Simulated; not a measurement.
# Cs3Cl9Mn3, PBE: a self-consistent calculation at fixed positions

Program: an electronic-structure code (development build), plane waves with its own PAW datasets. The cell is strained, with displaced atoms. It was generated, and needn't be a real material.

## Input

Lengths are in Å, energies in eV and positions fractional. Keys for the starting density, mixing and convergence are left out.

```yaml
crystal:
  lattice:
    - [3.738662, 6.243454, -0.074599]
    - [-3.44436, 6.073539, 0.091505]
    - [-0.305576, -4.093472, 8.913648]
  atoms:
    - { symbol: Cs, position: [0.236168, 0.206349, 0.672996] }
    - { symbol: Cs, position: [0.792801, 0.809052, 0.34454] }
    - { symbol: Cl, position: [0.718941, 0.233994, 0.678476] }
    - { symbol: Cl, position: [0.737304, 0.665299, 0.644189] }
    - { symbol: Cl, position: [0.250682, 0.692739, 0.647252] }
    - { symbol: Cl, position: [0.23548, 0.781836, 0.339735] }
    - { symbol: Cl, position: [0.765847, 0.319026, 0.32077] }
    - { symbol: Cl, position: [0.287347, 0.333606, 0.347963] }
    - { symbol: Cs, position: [0.966405, 0.047986, 0.005257] }
    - { symbol: Mn, position: [0.416686, 0.409821, 0.156771] }
    - { symbol: Mn, position: [0.614674, 0.583634, 0.821981] }
    - { symbol: Mn, position: [0.480525, 0.539917, 0.518178] }
    - { symbol: Cl, position: [0.470938, 0.52332, 0.993394] }
    - { symbol: Cl, position: [0.988853, 0.518258, 0.98975] }
    - { symbol: Cl, position: [0.502799, 0.999117, 0.000204] }
kpoints:
  mp_grid: { grid: [3, 3, 2], shift: [0.0, 0.5, 0.5] }
magnetization:
  spin_polarized: false
scf:
  occupations: { method: fermi_dirac }
  lower_state_search: "off"
hamiltonian:
  pseudopotentials: { kind: paw }
  xc: pbe
basis:
  ecutwfc: 420
```

## Result

- Free energy: -38438.4017 eV per cell, -2562.5601 eV per atom (its zero depends on the PAW datasets)
- Energy extrapolated to zero smearing: -38438.0771 eV per cell
- Valence electrons: 135
- k-points at the start of the run: 9
- Spin: not polarised

Electrons near each atom are the smooth valence density's integral over a sphere (radii in Å: Cs 1.40, Cl 1.28, Mn 1.40). The spheres may overlap, only waves up to 11 Å⁻¹ are summed, and the values aren't ionic charges.

| Atom | Electrons |
|---|---|
| Cs 1 | 6.70 |
| Cs 2 | 6.70 |
| Cl 3 | 6.26 |
| Cl 4 | 6.28 |
| Cl 5 | 6.35 |
| Cl 6 | 6.23 |
| Cl 7 | 6.23 |
| Cl 8 | 6.23 |
| Cs 9 | 6.69 |
| Mn 10 | 14.20 |
| Mn 11 | 14.27 |
| Mn 12 | 14.77 |
| Cl 13 | 6.28 |
| Cl 14 | 6.21 |
| Cl 15 | 6.19 |

Long-wave Fourier components of the smooth valence density, as its integral over the cell times exp(-iG·r), in electrons:

| h k l | d, Å | Re | Im |
|---|---|---|---|
| 0 0 1 | 8.912 | -1.48 | 2.86 |
| 1 0 0 | 6.106 | -34.1 | 1.18 |
| 1 1 -1 | 5.991 | -33.6 | 2.56 |
| 0 1 0 | 5.974 | -40.0 | 2.29 |
| 1 0 -1 | 5.808 | 14.5 | 6.62 |
| 1 1 0 | 5.599 | 25.6 | -0.25 |
| 0 1 -1 | 5.444 | 13.9 | -3.25 |
| 0 1 1 | 4.590 | -5.14 | -9.48 |
| 1 1 -2 | 4.517 | -9.07 | 6.62 |
| 1 0 1 | 4.509 | -9.41 | 0.27 |
| 0 0 2 | 4.456 | 2.31 | -3.61 |
| 1 0 -2 | 4.165 | 9.19 | -11.7 |
| 1 1 1 | 4.045 | 15.0 | 0.03 |
| 0 1 -2 | 3.933 | 10.0 | 1.70 |

This state isn't known to be the ground state.
